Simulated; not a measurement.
# C4H4, r2SCAN: a self-consistent calculation at fixed positions

Program: an electronic-structure code (development build), plane waves with its own PAW datasets. The system is an isolated atom, molecule or cluster in a periodic box.

## Input

Lengths are in Å, energies in eV and positions fractional. Keys for the starting density, mixing and convergence are left out.

```yaml
crystal:
  lattice:
    - [11.87043, 0.0, 0.0]
    - [0.0, 10.93086, 0.0]
    - [0.0, 0.0, 10.16585]
  atoms:
    - { symbol: C, position: [0.536137252, 0.504643538, 0.448750148], spin: 1.0 }
    - { symbol: C, position: [0.627980159, 0.586009843, 0.459669863] }
    - { symbol: C, position: [0.487895954, 0.445679776, 0.560100175] }
    - { symbol: C, position: [0.372706627, 0.475190559, 0.584188755], spin: 1.0 }
    - { symbol: H, position: [0.65140571, 0.595947594, 0.565706866] }
    - { symbol: H, position: [0.672163101, 0.61900672, 0.388126708] }
    - { symbol: H, position: [0.53287654, 0.38099328, 0.611873292] }
    - { symbol: H, position: [0.327836899, 0.530454228, 0.531023162] }
kpoints:
  mp_grid: { grid: [1, 1, 1], shift: [0.0, 0.0, 0.0] }
magnetization:
  spin_polarized: true
scf:
  occupations: { method: fermi_dirac }
hamiltonian:
  pseudopotentials: { kind: paw }
  xc: r2scan
basis:
  ecutwfc: 500
```

## Result

- Free energy: -1063.6739 eV per cell, -132.9592 eV per atom (its zero depends on the PAW datasets)
- Energy extrapolated to zero smearing: -1063.6739 eV per cell
- Valence electrons: 20
- k-points at the start of the run: 1
- Spin: collinear
- Total spin moment of the cell: about 2.0 μB

Electrons near each atom are the smooth valence density's integral over a sphere (radii in Å: C 1.06, H 0.66). The spheres may overlap, only waves up to 11 Å⁻¹ are summed, and the values aren't ionic charges. The spin moments are the program's own, from other spheres that don't overlap.

| Atom | Electrons | Spin moment, μB |
|---|---|---|
| C 1 | 4.18 | 0.33 |
| C 2 | 4.51 | -0.01 |
| C 3 | 4.61 | -0.04 |
| C 4 | 4.09 | 0.21 |
| H 5 | 0.83 | 0.02 |
| H 6 | 1.04 | 0.00 |
| H 7 | 0.94 | 0.01 |
| H 8 | 1.03 | 0.01 |

Long-wave Fourier components of the smooth valence density, as its integral over the cell times exp(-iG·r), in electrons:

| h k l | d, Å | Re | Im |
|---|---|---|---|
| 1 0 0 | 11.870 | -15.4 | 1.54 |
| 0 1 0 | 10.931 | -17.7 | 0.92 |
| 0 0 1 | 10.166 | -17.4 | 1.67 |
| 1 1 0 | 8.041 | 11.1 | -0.72 |
| 1 -1 0 | 8.041 | 16.3 | -0.88 |
| 1 0 1 | 7.721 | 16.1 | -2.91 |
| 1 0 -1 | 7.721 | 10.8 | -0.10 |
| 0 1 1 | 7.444 | 17.2 | -2.53 |
| 0 1 -1 | 7.444 | 13.6 | 0.64 |
| 1 1 1 | 6.307 | -13.4 | 2.52 |
| 1 1 -1 | 6.307 | -5.92 | -0.71 |
| 1 -1 1 | 6.307 | -15.3 | 1.71 |
| 1 -1 -1 | 6.307 | -13.2 | -0.09 |
| 2 0 0 | 5.935 | 5.91 | -2.15 |

This state isn't known to be the ground state.
